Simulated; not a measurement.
# MgN2Be2, a composed functional: a self-consistent calculation at fixed positions

Program: an electronic-structure code (development build), plane waves with its own PAW datasets. The cell is strained, with displaced atoms. It was generated, and needn't be a real material.

## Input

Lengths are in Å, energies in eV and positions fractional. Keys for the starting density, mixing and convergence are left out.

```yaml
crystal:
  lattice:
    - [1.515801, 2.623631, -0.000688]
    - [-1.514138, 2.622671, -0.000514]
    - [-0.000299, -0.001194, 5.214794]
  atoms:
    - { symbol: Mg, position: [0.97049, 0.975636, 0.999245] }
    - { symbol: "N", position: [0.323368, 0.323089, 0.306299] }
    - { symbol: "N", position: [0.682012, 0.694431, 0.704792] }
    - { symbol: Be, position: [0.285765, 0.33531, 0.662048] }
    - { symbol: Be, position: [0.624338, 0.708647, 0.400003] }
kpoints:
  mp_grid: { grid: [7, 7, 4], shift: [0.5, 0.0, 0.0] }
magnetization:
  spin_polarized: false
scf:
  occupations: { method: fermi_dirac }
  lower_state_search: "off"
hamiltonian:
  pseudopotentials: { kind: paw }
  xc: { exchange: b88, correlation: pbe }
basis:
  ecutwfc: 420
```

## Result

- Free energy: -2886.5002 eV per cell, -577.3000 eV per atom (its zero depends on the PAW datasets)
- Energy extrapolated to zero smearing: -2886.5002 eV per cell
- Valence electrons: 24
- k-points at the start of the run: 99
- Spin: not polarised

Electrons near each atom are the smooth valence density's integral over a sphere (radii in Å: Mg 1.40, N 1.02, Be 1.31). The spheres may overlap, only waves up to 11 Å⁻¹ are summed, and the values aren't ionic charges.

| Atom | Electrons |
|---|---|
| Mg 1 | 9.30 |
| N 2 | 5.01 |
| N 3 | 5.18 |
| Be 4 | 3.61 |
| Be 5 | 3.75 |

Long-wave Fourier components of the smooth valence density, as the integral over the cell of the density times exp(-iG·r), in electrons:

| h k l | d, Å | Re | Im |
|---|---|---|---|
| 0 0 1 | 5.215 | 4.00 | 0.41 |
| 1 0 0 | 2.624 | 3.52 | 1.24 |
| 1 1 0 | 2.623 | 1.65 | 2.45 |
| 0 1 0 | 2.623 | 3.87 | 1.23 |
| 0 0 2 | 2.607 | 1.56 | 0.44 |
| 1 0 -1 | 2.345 | 11.5 | 1.12 |
| 1 0 1 | 2.344 | 2.75 | 1.42 |
| 1 1 -1 | 2.344 | 3.72 | 2.41 |
| 0 1 -1 | 2.343 | 11.5 | 0.82 |
| 0 1 1 | 2.343 | 2.59 | 1.17 |
| 1 1 1 | 2.343 | 10.8 | 1.58 |
| 1 0 -2 | 1.850 | 4.70 | 0.94 |
| 1 1 -2 | 1.850 | 8.62 | 1.69 |
| 1 0 2 | 1.849 | 8.41 | 0.76 |

This state isn't known to be the ground state.
